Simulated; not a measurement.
# S2Ag2O2La2, PBE: a self-consistent calculation at fixed positions

Program: an electronic-structure code (development build), plane waves with its own PAW datasets. The cell is a crystal's, with a point defect. It was generated, and needn't be a real material.

## Input

Lengths are in Å, energies in eV and positions fractional. Keys for the starting density, mixing and convergence are left out.

```yaml
crystal:
  lattice:
    - [4.071561, 0.056111, 0.004618]
    - [0.056111, 4.120865, 0.042028]
    - [0.010308, 0.093799, 9.101204]
  atoms:
    - { symbol: S, position: [0.763804, 0.227502, 0.494569] }
    - { symbol: Ag, position: [0.32275, 0.702455, 0.489939] }
    - { symbol: O, position: [0.715656, 0.202944, 0.988558] }
    - { symbol: O, position: [0.317444, 0.769359, 0.02247] }
    - { symbol: S, position: [0.234725, 0.295612, 0.687645] }
    - { symbol: Ag, position: [0.749519, 0.719752, 0.327393] }
    - { symbol: La, position: [0.293721, 0.338753, 0.156128] }
    - { symbol: La, position: [0.760969, 0.749794, 0.884677] }
kpoints:
  mp_grid: { grid: [5, 5, 2], shift: [0.5, 0.0, 0.0] }
magnetization:
  spin_polarized: false
scf:
  occupations: { method: fermi_dirac }
  lower_state_search: "off"
hamiltonian:
  pseudopotentials: { kind: paw }
  xc: pbe
basis:
  ecutwfc: 420
```

## Result

- Free energy: -30625.1749 eV per cell, -3828.1469 eV per atom (its zero depends on the PAW datasets)
- Energy extrapolated to zero smearing: -30625.1187 eV per cell
- Valence electrons: 84
- k-points at the start of the run: 26
- Spin: not polarised

Electrons near each atom are the smooth valence density's integral over a sphere (radii in Å: S 1.32, Ag 1.40, O 0.95, La 1.40). The spheres may overlap, only waves up to 11 Å⁻¹ are summed, and the values aren't ionic charges.

| Atom | Electrons |
|---|---|
| S 1 | 5.19 |
| Ag 2 | 18.28 |
| O 3 | 5.72 |
| O 4 | 5.75 |
| S 5 | 5.24 |
| Ag 6 | 18.39 |
| La 7 | 8.37 |
| La 8 | 8.42 |

Long-wave Fourier components of the smooth valence density, as the integral over the cell of the density times exp(-iG·r), in electrons:

| h k l | d, Å | Re | Im |
|---|---|---|---|
| 0 0 1 | 9.100 | -9.83 | -14.2 |
| 0 0 2 | 4.550 | 16.6 | 12.1 |
| 0 1 0 | 4.119 | -8.96 | 22.7 |
| 1 0 0 | 4.070 | -10.5 | 2.00 |
| 0 1 1 | 3.782 | 15.9 | -9.78 |
| 0 1 -1 | 3.724 | -4.18 | -18.0 |
| 1 0 1 | 3.718 | 8.50 | 8.13 |
| 1 0 -1 | 3.713 | -4.06 | 3.12 |
| 0 1 2 | 3.085 | -17.9 | 6.38 |
| 1 0 2 | 3.036 | -28.6 | -10.7 |
| 0 0 3 | 3.033 | 2.35 | -0.69 |
| 1 0 -2 | 3.031 | 12.8 | -12.3 |
| 0 1 -2 | 3.023 | 20.1 | 6.01 |
| 1 1 0 | 2.936 | 1.36 | -0.74 |

This state isn't known to be the ground state.
